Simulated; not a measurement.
# Pd2H8Rb4, PBE: a self-consistent calculation at fixed positions

Program: an electronic-structure code (development build), plane waves with its own PAW datasets. The cell is a slab in vacuum. It was generated, and needn't be a real material.

## Input

Lengths are in Å, energies in eV and positions fractional. Keys for the starting density, mixing and convergence are left out.

```yaml
crystal:
  lattice:
    - [8.531389, 0.0, 0.0]
    - [0.012086, -5.84706, 0.0]
    - [0.0, 0.0, 21.58046915]
  atoms:
    - { symbol: Pd, position: [0.999605, 0.007157, 0.39739752] }
    - { symbol: Pd, position: [0.501111, 0.511287, 0.52914565] }
    - { symbol: H, position: [0.000675, 0.197127, 0.44946514] }
    - { symbol: H, position: [0.506172, 0.704391, 0.47068544] }
    - { symbol: H, position: [0.001183, 0.803231, 0.60612534] }
    - { symbol: H, position: [0.503825, 0.305585, 0.58496047] }
    - { symbol: H, position: [0.191893, 0.0051, 0.395122] }
    - { symbol: H, position: [0.700595, 0.507975, 0.52762633] }
    - { symbol: H, position: [0.303869, 0.502691, 0.53029337] }
    - { symbol: H, position: [0.803225, 0.004723, 0.39530737] }
    - { symbol: Rb, position: [0.252822, 0.497489, 0.39491844] }
    - { symbol: Rb, position: [0.753706, 0.49679, 0.39387466] }
    - { symbol: Rb, position: [0.247889, 0.011009, 0.52739765] }
    - { symbol: Rb, position: [0.752608, 0.983911, 0.52666744] }
kpoints:
  mp_grid: { grid: [2, 3, 1], shift: [0.0, 0.5, 0.0] }
magnetization:
  spin_polarized: false
scf:
  occupations: { method: gaussian, width: 0.0452 }
  lower_state_search: "off"
hamiltonian:
  pseudopotentials: { kind: paw }
  xc: pbe
efield:
  axis: 3
  dipole_correction: true
basis:
  ecutwfc: 420
```

## Result

- Free energy: -27141.4470 eV per cell, -1938.6748 eV per atom (its zero depends on the PAW datasets)
- Energy extrapolated to zero smearing: -27141.4382 eV per cell
- Valence electrons: 80
- k-points at the start of the run: 4
- Spin: not polarised

Electrons near each atom are the smooth valence density's integral over a sphere (radii in Å: Pd 1.40, H 0.66, Rb 1.40). The spheres may overlap, only waves up to 11 Å⁻¹ are summed, and the values aren't ionic charges.

| Atom | Electrons |
|---|---|
| Pd 1 | 17.51 |
| Pd 2 | 17.52 |
| H 3 | 0.67 |
| H 4 | 0.66 |
| H 5 | 0.51 |
| H 6 | 0.63 |
| H 7 | 0.69 |
| H 8 | 0.65 |
| H 9 | 0.66 |
| H 10 | 0.67 |
| Rb 11 | 7.45 |
| Rb 12 | 7.45 |
| Rb 13 | 7.45 |
| Rb 14 | 7.46 |

Long-wave Fourier components of the smooth valence density, as its integral over the cell times exp(-iG·r), in electrons:

| h k l | d, Å | Re | Im |
|---|---|---|---|
| 0 0 1 | 21.581 | -70.2 | -15.4 |
| 0 0 2 | 10.790 | 45.6 | 21.2 |
| 1 0 0 | 8.531 | 0.36 | 0.24 |
| 1 0 1 | 7.934 | 3.19 | -14.0 |
| 1 0 -1 | 7.934 | 3.00 | 13.6 |
| 0 0 3 | 7.194 | -17.3 | -13.6 |
| 1 0 2 | 6.692 | -11.7 | 22.7 |
| 1 0 -2 | 6.692 | -11.4 | -22.5 |
| 0 1 0 | 5.847 | 0.08 | 0.51 |
| 0 1 1 | 5.644 | -0.51 | -4.05 |
| 0 1 -1 | 5.644 | 1.71 | 2.77 |
| 1 0 3 | 5.500 | 20.5 | -24.0 |
| 1 0 -3 | 5.500 | 20.4 | 23.9 |
| 0 0 4 | 5.395 | -3.60 | -4.15 |

This state isn't known to be the ground state.
